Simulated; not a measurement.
# Ba2Cu2P2F2, PBE with spin-orbit coupling: a self-consistent calculation at fixed positions

Program: an electronic-structure code (development build), plane waves with its own PAW datasets. The cell is a known structure type with other elements put in, at an estimated volume. It was generated, and needn't be a real material.

## Input

Lengths are in Å, energies in eV and positions fractional. Keys for the starting density, mixing and convergence are left out.

```yaml
crystal:
  lattice:
    - [4.122354, 0.0, 0.0]
    - [0.0, 4.122354, 0.0]
    - [0.0, 0.0, 9.380098]
  atoms:
    - { symbol: Ba, position: [0.25, 0.25, 0.33177] }
    - { symbol: Ba, position: [0.75, 0.75, 0.66823] }
    - { symbol: Cu, position: [0.25, 0.75, 0.0], spin: 1, spin_axis: [-0.79914, -0.23982, -0.55123] }
    - { symbol: Cu, position: [0.75, 0.25, 0.0], spin: 1, spin_axis: [-0.79914, -0.23982, -0.55123] }
    - { symbol: P, position: [0.75, 0.75, 0.1491] }
    - { symbol: P, position: [0.25, 0.25, 0.8509] }
    - { symbol: F, position: [0.25, 0.75, 0.5] }
    - { symbol: F, position: [0.75, 0.25, 0.5] }
kpoints:
  mp_grid: { grid: [5, 5, 2], shift: [0.0, 0.0, 0.5] }
magnetization:
  noncollinear: true
  spin_orbit: true
scf:
  occupations: { method: gaussian, width: 0.0207 }
hamiltonian:
  pseudopotentials: { kind: paw_fr }
  xc: pbe
basis:
  ecutwfc: 420
```

## Result

- Free energy: -28296.0685 eV per cell, -3537.0086 eV per atom (its zero depends on the PAW datasets)
- Energy extrapolated to zero smearing: -28296.0682 eV per cell
- Valence electrons: 82
- k-points at the start of the run: 25
- Spin: spinor wavefunctions
- Total spin moment of the cell: about (-0.4, -0.1, -0.2) μB

Electrons near each atom are the smooth valence density's integral over a sphere (radii in Å: Ba 1.40, Cu 1.40, P 1.39, F 0.96). The spheres may overlap, only waves up to 11 Å⁻¹ are summed, and the values aren't ionic charges. The spin moments are the program's own, under a smooth weight round each atom that overlaps its neighbours', so an atom can show some of a neighbour's spin and they needn't add up to the total.

| Atom | Electrons | Spin moment (x, y, z), μB |
|---|---|---|
| Ba 1 | 7.42 | -0.01, 0.00, 0.00 |
| Ba 2 | 7.42 | -0.01, 0.00, 0.00 |
| Cu 3 | 18.44 | -0.06, -0.02, -0.03 |
| Cu 4 | 18.44 | -0.06, -0.02, -0.03 |
| P 5 | 4.45 | -0.07, -0.02, -0.03 |
| P 6 | 4.45 | -0.07, -0.02, -0.03 |
| F 7 | 6.72 | 0.00, 0.00, 0.00 |
| F 8 | 6.72 | 0.00, 0.00, 0.00 |

Long-wave Fourier components of the smooth valence density, as its integral over the cell times exp(-iG·r), in electrons:

| h k l | d, Å | Re | Im |
|---|---|---|---|
| 0 0 1 | 9.380 | 19.9 | 0.00 |
| 0 0 2 | 4.690 | 38.1 | 0.00 |
| 0 1 1 | 3.774 | -4.19 | 0.00 |
| 0 1 -1 | 3.774 | 4.19 | 0.00 |
| 1 0 1 | 3.774 | -4.19 | 0.00 |
| 1 0 -1 | 3.774 | 4.19 | 0.00 |
| 0 0 3 | 3.127 | 21.9 | 0.00 |
| 0 1 2 | 3.096 | 9.84 | 0.00 |
| 0 1 -2 | 3.096 | -9.84 | 0.00 |
| 1 0 2 | 3.096 | 9.84 | 0.00 |
| 1 0 -2 | 3.096 | -9.84 | 0.00 |
| 1 1 0 | 2.915 | 29.7 | 0.00 |
| 1 -1 0 | 2.915 | -29.7 | 0.00 |
| 1 1 1 | 2.784 | 18.6 | 0.00 |

This state isn't known to be the ground state.
